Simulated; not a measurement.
# Rh7, r2SCAN: a self-consistent calculation at fixed positions

Program: an electronic-structure code (development build), plane waves with its own PAW datasets. The cell is a crystal's, with a point defect. It was generated, and needn't be a real material.

## Input

Lengths are in Å, energies in eV and positions fractional. Keys for the starting density, mixing and convergence are left out.

```yaml
crystal:
  lattice:
    - [-1.874957, 3.865061, 1.819125]
    - [3.871953, -0.019409, 3.799106]
    - [1.984369, 3.993882, -1.967355]
  atoms:
    - { symbol: Rh, position: [0.997911, 0.489332, 0.007415] }
    - { symbol: Rh, position: [0.504204, 0.507868, 0.505649] }
    - { symbol: Rh, position: [0.507139, 0.746475, 0.983706] }
    - { symbol: Rh, position: [0.503744, 0.989994, 0.521671] }
    - { symbol: Rh, position: [0.504698, 0.261987, 0.993961] }
    - { symbol: Rh, position: [0.003288, 0.254835, 0.486922] }
    - { symbol: Rh, position: [0.998871, 0.747127, 0.499785] }
kpoints:
  mp_grid: { grid: [4, 4, 4], shift: [0.5, 0.5, 0.0] }
magnetization:
  spin_polarized: false
scf:
  occupations: { method: fermi_dirac }
  lower_state_search: "off"
hamiltonian:
  pseudopotentials: { kind: paw }
  xc: r2scan
basis:
  ecutwfc: 500
```

## Result

- Free energy: -44904.4726 eV per cell, -6414.9247 eV per atom (its zero depends on the PAW datasets)
- Energy extrapolated to zero smearing: -44904.2959 eV per cell
- Valence electrons: 119
- k-points at the start of the run: 32
- Spin: not polarised

Electrons near each atom are the smooth valence density's integral over a sphere (radii in Å: Rh 1.40). The spheres may overlap, only waves up to 11 Å⁻¹ are summed, and the values aren't ionic charges.

| Atom | Electrons |
|---|---|
| Rh 1 | 16.20 |
| Rh 2 | 16.36 |
| Rh 3 | 16.22 |
| Rh 4 | 16.20 |
| Rh 5 | 16.21 |
| Rh 6 | 16.22 |
| Rh 7 | 16.24 |

Long-wave Fourier components of the smooth valence density, as its integral over the cell times exp(-iG·r), in electrons:

| h k l | d, Å | Re | Im |
|---|---|---|---|
| 0 1 0 | 5.423 | -16.6 | 0.71 |
| 0 0 1 | 4.551 | -13.5 | 2.49 |
| 1 0 0 | 4.355 | -13.4 | 1.67 |
| 1 0 1 | 3.926 | -12.9 | -5.02 |
| 0 1 1 | 3.507 | -14.3 | -0.48 |
| 0 1 -1 | 3.466 | -10.4 | -3.89 |
| 1 -1 0 | 3.429 | -10.6 | 1.91 |
| 1 1 0 | 3.364 | -11.5 | -2.32 |
| 1 -1 1 | 3.192 | -9.63 | -1.15 |
| 1 1 1 | 3.169 | -9.40 | -0.21 |
| 0 2 0 | 2.712 | -9.75 | 2.85 |
| 1 0 -1 | 2.701 | -9.55 | 4.78 |
| 1 -1 -1 | 2.436 | -7.58 | -0.12 |
| 1 0 2 | 2.400 | -8.05 | 2.17 |

This state isn't known to be the ground state.
